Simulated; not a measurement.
# Cu2Mn2V2O7C, LDA +U: a self-consistent calculation at fixed positions

Program: an electronic-structure code (development build), plane waves with its own PAW datasets. The cell is a crystal's, with a point defect. It was generated, and needn't be a real material.

## Input

Lengths are in Å, energies in eV and positions fractional. Keys for the starting density, mixing and convergence are left out.

```yaml
crystal:
  lattice:
    - [2.965745, 4.388363, 0.074619]
    - [2.944032, -4.374095, -0.004852]
    - [-0.077277, -0.057841, -6.620209]
  atoms:
    - { symbol: Cu, position: [0.324994, 0.690781, 0.257174] }
    - { symbol: Cu, position: [0.675404, 0.318792, 0.747159] }
    - { symbol: Mn, position: [0.999126, 0.996543, 0.49702] }
    - { symbol: Mn, position: [0.005736, 0.004827, 0.002929] }
    - { symbol: V, position: [0.635706, 0.357691, 0.253344] }
    - { symbol: V, position: [0.363008, 0.643966, 0.747585] }
    - { symbol: O, position: [0.718851, 0.771932, 0.750459] }
    - { symbol: O, position: [0.276283, 0.224094, 0.248767] }
    - { symbol: O, position: [0.775122, 0.719265, 0.252849] }
    - { symbol: C, position: [0.227545, 0.272641, 0.744093] }
    - { symbol: O, position: [0.250232, 0.761366, 0.536153] }
    - { symbol: O, position: [0.754565, 0.248606, 0.042422] }
    - { symbol: O, position: [0.75368, 0.244809, 0.462126] }
    - { symbol: O, position: [0.238595, 0.753265, 0.963852] }
kpoints:
  mp_grid: { grid: [4, 4, 3], shift: [0.5, 0.5, 0.5] }
magnetization:
  spin_polarized: false
scf:
  occupations: { method: fermi_dirac, width: 0.0152 }
  lower_state_search: "off"
hamiltonian:
  pseudopotentials: { kind: paw }
  xc: lda
  hubbard:
    projectors: all-electron-ortho-atomic
    sites:
      - { species: Cu, l: d, u_eff: 5.93 }
      - { species: Mn, l: d, u_eff: 2.85 }
      - { species: V, l: d, u_eff: 5.08 }
basis:
  ecutwfc: 420
```

## Result

- Free energy: -30621.3113 eV per cell, -2187.2365 eV per atom (its zero depends on the PAW datasets)
- Energy extrapolated to zero smearing: -30621.3110 eV per cell
- Valence electrons: 140
- k-points at the start of the run: 24
- Spin: not polarised

Electrons near each atom are the smooth valence density's integral over a sphere (radii in Å: Cu 1.40, Mn 1.40, V 1.40, O 0.95, C 1.06). The spheres may overlap, only waves up to 11 Å⁻¹ are summed, and the values aren't ionic charges.

| Atom | Electrons |
|---|---|
| Cu 1 | 18.54 |
| Cu 2 | 18.50 |
| Mn 3 | 14.19 |
| Mn 4 | 14.11 |
| V 5 | 14.39 |
| V 6 | 14.19 |
| O 7 | 5.63 |
| O 8 | 5.63 |
| O 9 | 5.64 |
| C 10 | 3.65 |
| O 11 | 5.70 |
| O 12 | 5.65 |
| O 13 | 5.69 |
| O 14 | 5.64 |

Eigenvalues of the Hubbard occupation matrices (for one spin):

- Cu 1 3d: 0.97 0.98 0.99 0.99 0.99
- Cu 2 3d: 0.95 0.98 0.98 0.99 0.99
- Mn 3 3d: 0.14 0.27 0.43 0.94 0.97
- Mn 4 3d: 0.18 0.20 0.38 0.97 0.98
- V 5 3d: 0.28 0.30 0.33 0.34 0.35
- V 6 3d: 0.25 0.28 0.34 0.35 0.47

Long-wave Fourier components of the smooth valence density, as its integral over the cell times exp(-iG·r), in electrons:

| h k l | d, Å | Re | Im |
|---|---|---|---|
| 0 0 1 | 6.618 | -1.76 | -2.74 |
| 1 0 0 | 4.909 | -3.70 | 1.43 |
| 0 1 0 | 4.888 | -0.12 | 2.39 |
| 1 -1 0 | 4.381 | -3.62 | -2.12 |
| 1 0 -1 | 3.999 | 12.4 | 0.71 |
| 0 1 -1 | 3.950 | -7.46 | -0.17 |
| 0 1 1 | 3.914 | 7.98 | -1.69 |
| 1 0 1 | 3.889 | -10.4 | -1.02 |
| 1 -1 -1 | 3.683 | 0.01 | 1.13 |
| 1 -1 1 | 3.623 | 1.16 | -1.83 |
| 0 0 2 | 3.309 | -26.1 | 0.61 |
| 1 1 0 | 2.954 | 67.2 | -1.92 |
| 1 0 -2 | 2.782 | 42.5 | -2.24 |
| 0 1 -2 | 2.752 | 42.1 | -1.98 |

A later search on this cell and these settings reached a state 5.0 meV per atom lower, so the state above isn't the ground state.
